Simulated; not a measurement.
# Sc10Sn6, a composed functional: a self-consistent calculation at fixed positions

Program: an electronic-structure code (development build), plane waves with its own PAW datasets. The cell matches entry 8104090 of the Crystallography Open Database, at 1.023 times its volume per atom.

## Input

Lengths are in Å, energies in eV and positions fractional. Keys for the starting density, mixing and convergence are left out.

```yaml
crystal:
  lattice:
    - [8.414498, 0.0, 0.0]
    - [-4.207249, 7.28717, 0.0]
    - [0.0, 0.0, 6.102018]
  atoms:
    - { symbol: Sc, position: [0.2376, 0.0, 0.25] }
    - { symbol: Sc, position: [0.2376, 0.2376, 0.75] }
    - { symbol: Sc, position: [0.0, 0.2376, 0.25] }
    - { symbol: Sc, position: [0.7624, 0.0, 0.75] }
    - { symbol: Sc, position: [0.7624, 0.7624, 0.25] }
    - { symbol: Sc, position: [0.0, 0.7624, 0.75] }
    - { symbol: Sc, position: [0.33333, 0.66667, 0.0] }
    - { symbol: Sc, position: [0.66666, 0.33333, 0.5] }
    - { symbol: Sc, position: [0.66667, 0.33333, 0.0] }
    - { symbol: Sc, position: [0.33334, 0.66667, 0.5] }
    - { symbol: Sn, position: [0.60493, 0.0, 0.25] }
    - { symbol: Sn, position: [0.60493, 0.60493, 0.75] }
    - { symbol: Sn, position: [0.0, 0.60493, 0.25] }
    - { symbol: Sn, position: [0.39507, 0.0, 0.75] }
    - { symbol: Sn, position: [0.39507, 0.39507, 0.25] }
    - { symbol: Sn, position: [0.0, 0.39507, 0.75] }
kpoints:
  mp_grid: { grid: [3, 3, 3], shift: [0.0, 0.0, 0.5] }
magnetization:
  spin_polarized: false
scf:
  occupations: { method: fermi_dirac, width: 0.035 }
  lower_state_search: "off"
hamiltonian:
  pseudopotentials: { kind: paw }
  xc: { exchange: r2scan, correlation: pbe }
basis:
  ecutwfc: 500
```

## Result

- Free energy: -57647.0658 eV per cell, -3602.9416 eV per atom (its zero depends on the PAW datasets)
- Energy extrapolated to zero smearing: -57647.0523 eV per cell
- Valence electrons: 194
- k-points at the start of the run: 6
- Spin: not polarised

Electrons near each atom are the smooth valence density's integral over a sphere (radii in Å: Sc 1.40, Sn 1.40). The spheres may overlap, only waves up to 11 Å⁻¹ are summed, and the values aren't ionic charges.

| Atom | Electrons |
|---|---|
| Sc 1 | 9.34 |
| Sc 2 | 9.34 |
| Sc 3 | 9.34 |
| Sc 4 | 9.34 |
| Sc 5 | 9.34 |
| Sc 6 | 9.34 |
| Sc 7 | 9.50 |
| Sc 8 | 9.50 |
| Sc 9 | 9.50 |
| Sc 10 | 9.50 |
| Sn 11 | 12.49 |
| Sn 12 | 12.49 |
| Sn 13 | 12.49 |
| Sn 14 | 12.49 |
| Sn 15 | 12.49 |
| Sn 16 | 12.49 |

Long-wave Fourier components of the smooth valence density, as its integral over the cell times exp(-iG·r), in electrons:

| h k l | d, Å | Re | Im |
|---|---|---|---|
| 0 1 0 | 7.287 | -11.5 | 0.00 |
| 1 0 0 | 7.287 | -11.5 | 0.00 |
| 1 -1 0 | 7.287 | -11.5 | 0.00 |
| 1 1 0 | 4.207 | -8.89 | 0.00 |
| 1 -2 0 | 4.207 | -8.89 | 0.00 |
| 2 -1 0 | 4.207 | -8.89 | 0.00 |
| 0 2 0 | 3.644 | -0.13 | 0.00 |
| 2 0 0 | 3.644 | -0.13 | 0.00 |
| 2 -2 0 | 3.644 | -0.13 | 0.00 |
| 1 1 1 | 3.464 | 14.7 | 0.00 |
| 1 1 -1 | 3.464 | -14.7 | 0.00 |
| 1 -2 1 | 3.464 | 14.7 | 0.00 |
| 1 -2 -1 | 3.464 | -14.7 | 0.00 |
| 2 -1 1 | 3.464 | -14.7 | 0.00 |

This state isn't known to be the ground state.
